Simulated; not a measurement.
# SrCuO2, PBE: a self-consistent calculation at fixed positions

Program: an electronic-structure code (development build), plane waves with its own PAW datasets. The cell is a known structure type with other elements put in, then strained and with its atoms displaced. It was generated, and needn't be a real material.

## Input

Lengths are in Å, energies in eV and positions fractional. Keys for the starting density, mixing and convergence are left out.

```yaml
crystal:
  lattice:
    - [4.118329, 0.011783, -0.015734]
    - [0.011783, 4.069445, -0.002252]
    - [-0.012964, -0.001855, 3.359523]
  atoms:
    - { symbol: Sr, position: [0.467228, 0.509948, 0.543493] }
    - { symbol: Cu, position: [0.96905, 0.038934, 0.99453] }
    - { symbol: O, position: [0.952103, 0.503645, 0.01479] }
    - { symbol: O, position: [0.478312, 0.972581, 0.937405] }
kpoints:
  mp_grid: { grid: [5, 5, 5], shift: [0.5, 0.5, 0.0] }
magnetization:
  spin_polarized: false
scf:
  occupations: { method: fermi_dirac }
  lower_state_search: "off"
hamiltonian:
  pseudopotentials: { kind: paw }
  xc: pbe
basis:
  ecutwfc: 420
```

## Result

- Free energy: -11305.6845 eV per cell, -2826.4211 eV per atom (its zero depends on the PAW datasets)
- Energy extrapolated to zero smearing: -11305.6556 eV per cell
- Valence electrons: 41
- k-points at the start of the run: 63
- Spin: not polarised

Electrons near each atom are the smooth valence density's integral over a sphere (radii in Å: Sr 1.40, Cu 1.40, O 0.95). The spheres may overlap, only waves up to 11 Å⁻¹ are summed, and the values aren't ionic charges.

| Atom | Electrons |
|---|---|
| Sr 1 | 8.17 |
| Cu 2 | 18.67 |
| O 3 | 5.61 |
| O 4 | 5.61 |

Long-wave Fourier components of the smooth valence density, as its integral over the cell times exp(-iG·r), in electrons:

| h k l | d, Å | Re | Im |
|---|---|---|---|
| 1 0 0 | 4.118 | 9.42 | 2.66 |
| 0 1 0 | 4.069 | 9.24 | -2.50 |
| 0 0 1 | 3.359 | 19.3 | 3.36 |
| 1 1 0 | 2.903 | 10.2 | -2.65 |
| 1 -1 0 | 2.886 | 8.56 | 6.00 |
| 1 0 -1 | 2.613 | 16.6 | 6.53 |
| 1 0 1 | 2.593 | 17.4 | 1.59 |
| 0 1 -1 | 2.592 | 16.6 | -4.08 |
| 0 1 1 | 2.589 | 16.2 | -1.44 |
| 1 1 -1 | 2.203 | 3.00 | -3.16 |
| 1 -1 -1 | 2.194 | 2.59 | 3.39 |
| 1 1 1 | 2.190 | 3.47 | -2.67 |
| 1 -1 1 | 2.184 | 1.56 | 3.61 |
| 2 0 0 | 2.059 | 18.7 | 8.03 |

This state isn't known to be the ground state.
